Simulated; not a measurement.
# MnC2, PBE: a self-consistent calculation at fixed positions

Program: an electronic-structure code (development build), plane waves with its own PAW datasets. The cell is a known structure type with other elements put in, then strained and with its atoms displaced. It was generated, and needn't be a real material.

## Input

Lengths are in Å, energies in eV and positions fractional. Keys for the starting density, mixing and convergence are left out.

```yaml
crystal:
  lattice:
    - [2.824436, -0.002648, 0.000471]
    - [-1.414512, 2.451194, -0.002391]
    - [0.002273, -1.637177, 4.464162]
  atoms:
    - { symbol: Mn, position: [0.01427, 0.067793, 0.00152] }
    - { symbol: C, position: [0.249193, 0.553429, 0.77888] }
    - { symbol: C, position: [0.715971, 0.549278, 0.278912] }
kpoints:
  mp_grid: { grid: [7, 8, 4], shift: [0.0, 0.0, 0.0] }
magnetization:
  spin_polarized: false
scf:
  occupations: { method: fermi_dirac }
  lower_state_search: "off"
hamiltonian:
  pseudopotentials: { kind: paw }
  xc: pbe
basis:
  ecutwfc: 420
```

## Result

- Free energy: -4394.9748 eV per cell, -1464.9916 eV per atom (its zero depends on the PAW datasets)
- Energy extrapolated to zero smearing: -4394.9355 eV per cell
- Valence electrons: 23
- k-points at the start of the run: 114
- Spin: not polarised

Electrons near each atom are the smooth valence density's integral over a sphere (radii in Å: Mn 1.40, C 1.06). The spheres may overlap, only waves up to 11 Å⁻¹ are summed, and the values aren't ionic charges.

| Atom | Electrons |
|---|---|
| Mn 1 | 15.85 |
| C 2 | 3.68 |
| C 3 | 3.42 |

Long-wave Fourier components of the smooth valence density, as its integral over the cell times exp(-iG·r), in electrons:

| h k l | d, Å | Re | Im |
|---|---|---|---|
| 0 0 1 | 4.463 | 12.4 | -0.09 |
| 0 1 -1 | 2.411 | 8.11 | -3.58 |
| 1 -1 0 | 2.409 | 8.59 | 3.07 |
| 1 0 0 | 2.405 | 8.44 | -0.92 |
| 1 -1 1 | 2.301 | 5.16 | 2.00 |
| 0 1 0 | 2.299 | 4.89 | -2.58 |
| 1 0 -1 | 2.297 | 5.62 | -1.58 |
| 0 0 2 | 2.231 | 5.52 | 0.92 |
| 0 1 -2 | 1.978 | 8.92 | -2.77 |
| 1 -1 -1 | 1.975 | 8.67 | 3.76 |
| 1 0 1 | 1.974 | 9.39 | -0.90 |
| 1 -1 2 | 1.808 | 6.03 | 2.01 |
| 1 0 -2 | 1.806 | 6.66 | -0.44 |
| 0 1 1 | 1.806 | 5.85 | -2.79 |

This state isn't known to be the ground state.
